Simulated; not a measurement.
# Tl2In2Se4, PBE: a self-consistent calculation at fixed positions

Program: an electronic-structure code (development build), plane waves with its own PAW datasets. The cell is a known structure type with other elements put in, then strained and with its atoms displaced. It was generated, and needn't be a real material.

## Input

Lengths are in Å, energies in eV and positions fractional. Keys for the starting density, mixing and convergence are left out.

```yaml
crystal:
  lattice:
    - [0.065937, 0.012177, 6.595481]
    - [4.192164, -4.097183, 3.331473]
    - [4.157902, 4.128857, -3.248727]
  atoms:
    - { symbol: Tl, position: [0.231315, 0.988559, 0.975163] }
    - { symbol: Tl, position: [0.760732, 0.996703, 0.016354] }
    - { symbol: In, position: [0.7798, 0.466208, 0.509865] }
    - { symbol: In, position: [0.251981, 0.511174, 0.469997] }
    - { symbol: Se, position: [0.646567, 0.522332, 0.821438] }
    - { symbol: Se, position: [0.12828, 0.226907, 0.498809] }
    - { symbol: Se, position: [0.337435, 0.501619, 0.167538] }
    - { symbol: Se, position: [0.828856, 0.805685, 0.480262] }
kpoints:
  mp_grid: { grid: [4, 3, 3], shift: [0.0, 0.5, 0.5] }
magnetization:
  spin_polarized: false
scf:
  occupations: { method: fermi_dirac }
  lower_state_search: "off"
hamiltonian:
  pseudopotentials: { kind: paw }
  xc: pbe
basis:
  ecutwfc: 420
```

## Result

- Free energy: -55961.3087 eV per cell, -6995.1636 eV per atom (its zero depends on the PAW datasets)
- Energy extrapolated to zero smearing: -55961.3066 eV per cell
- Valence electrons: 116
- k-points at the start of the run: 19
- Spin: not polarised

Electrons near each atom are the smooth valence density's integral over a sphere (radii in Å: Tl 1.40, In 1.40, Se 1.40). The spheres may overlap, only waves up to 11 Å⁻¹ are summed, and the values aren't ionic charges.

| Atom | Electrons |
|---|---|
| Tl 1 | 11.14 |
| Tl 2 | 11.13 |
| In 3 | 12.05 |
| In 4 | 11.77 |
| Se 5 | 15.07 |
| Se 6 | 15.53 |
| Se 7 | 15.15 |
| Se 8 | 15.10 |

Long-wave Fourier components of the smooth valence density, as the integral over the cell of the density times exp(-iG·r), in electrons:

| h k l | d, Å | Re | Im |
|---|---|---|---|
| 0 0 1 | 5.886 | -15.7 | -2.22 |
| 0 1 0 | 5.842 | -21.7 | 0.91 |
| 1 1 0 | 5.226 | -0.11 | -0.79 |
| 1 0 0 | 5.157 | 4.26 | 1.29 |
| 1 1 -1 | 5.139 | -1.98 | 0.64 |
| 1 0 -1 | 5.125 | -4.56 | -1.14 |
| 0 1 1 | 4.174 | 18.2 | 4.51 |
| 0 1 -1 | 4.119 | 17.9 | 2.88 |
| 2 1 -1 | 3.297 | 15.5 | 4.18 |
| 1 1 1 | 3.277 | 43.5 | 2.20 |
| 1 2 0 | 3.257 | -32.0 | 2.60 |
| 1 0 1 | 3.247 | -35.0 | -4.08 |
| 1 0 -2 | 3.223 | 33.5 | 0.24 |
| 1 2 -1 | 3.223 | 39.3 | -4.74 |

This state isn't known to be the ground state.
